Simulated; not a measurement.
# Pd5HgSe, HSE06: a self-consistent calculation at fixed positions

Program: an electronic-structure code (development build), plane waves with its own PAW datasets. The cell is a known structure type with other elements put in, then strained and with its atoms displaced. It was generated, and needn't be a real material.

## Input

Lengths are in Å, energies in eV and positions fractional. Keys for the starting density, mixing and convergence are left out.

```yaml
crystal:
  lattice:
    - [4.145129, 0.064584, 0.071653]
    - [0.064584, 4.132334, -0.030257]
    - [0.125847, -0.053142, 7.368573]
  atoms:
    - { symbol: Pd, position: [0.508238, 0.988702, 0.728095] }
    - { symbol: Pd, position: [0.005958, 0.501915, 0.722589] }
    - { symbol: Pd, position: [0.508331, 0.001607, 0.27352] }
    - { symbol: Pd, position: [0.004716, 0.510133, 0.26964] }
    - { symbol: Pd, position: [0.012174, 0.014738, 0.993436] }
    - { symbol: Hg, position: [0.506527, 0.493951, 0.993809] }
    - { symbol: Se, position: [0.01584, 0.988386, 0.502704] }
kpoints:
  mp_grid: { grid: [3, 3, 2], shift: [0, 0, 0] }
magnetization:
  spin_polarized: false
scf:
  occupations: { method: fermi_dirac }
hamiltonian:
  pseudopotentials: { kind: paw }
  xc: hse06
basis:
  ecutwfc: 420
```

## Result

The hybrid ran on the mesh above. Its free energy and density were then corrected to a 4×4×3 mesh, by adding the change that a PBE run showed between the two meshes.

- Free energy: -54165.4837 eV per cell, -7737.9262 eV per atom (its zero depends on the PAW datasets)
- Valence electrons: 126
- k-points at the start of the run: 10
- Spin: not polarised

Electrons near each atom are the smooth valence density's integral over a sphere (radii in Å: Pd 1.40, Hg 1.40, Se 1.40). The spheres may overlap, only waves up to 11 Å⁻¹ are summed, and the values aren't ionic charges.

| Atom | Electrons |
|---|---|
| Pd 1 | 17.26 |
| Pd 2 | 17.27 |
| Pd 3 | 17.21 |
| Pd 4 | 17.22 |
| Pd 5 | 17.25 |
| Hg 6 | 18.64 |
| Se 7 | 15.02 |

Long-wave Fourier components of the smooth valence density, as its integral over the cell times exp(-iG·r), in electrons:

| h k l | d, Å | Re | Im |
|---|---|---|---|
| 0 0 1 | 7.365 | 10.5 | 1.55 |
| 1 0 0 | 4.142 | 11.4 | -1.20 |
| 0 1 0 | 4.130 | 11.4 | 0.97 |
| 0 0 2 | 3.682 | -11.5 | 0.83 |
| 1 0 1 | 3.665 | -13.0 | 0.78 |
| 0 1 -1 | 3.626 | -12.5 | -3.14 |
| 0 1 1 | 3.579 | -13.1 | -2.62 |
| 1 0 -1 | 3.558 | -13.1 | 0.62 |
| 1 1 0 | 2.972 | -11.7 | -0.12 |
| 1 -1 0 | 2.880 | -11.4 | -0.82 |
| 1 0 2 | 2.801 | 9.49 | -3.37 |
| 0 1 -2 | 2.770 | 9.08 | -3.07 |
| 1 1 1 | 2.769 | 19.9 | -0.80 |
| 1 1 -1 | 2.743 | 16.8 | -2.95 |

This state isn't known to be the ground state.
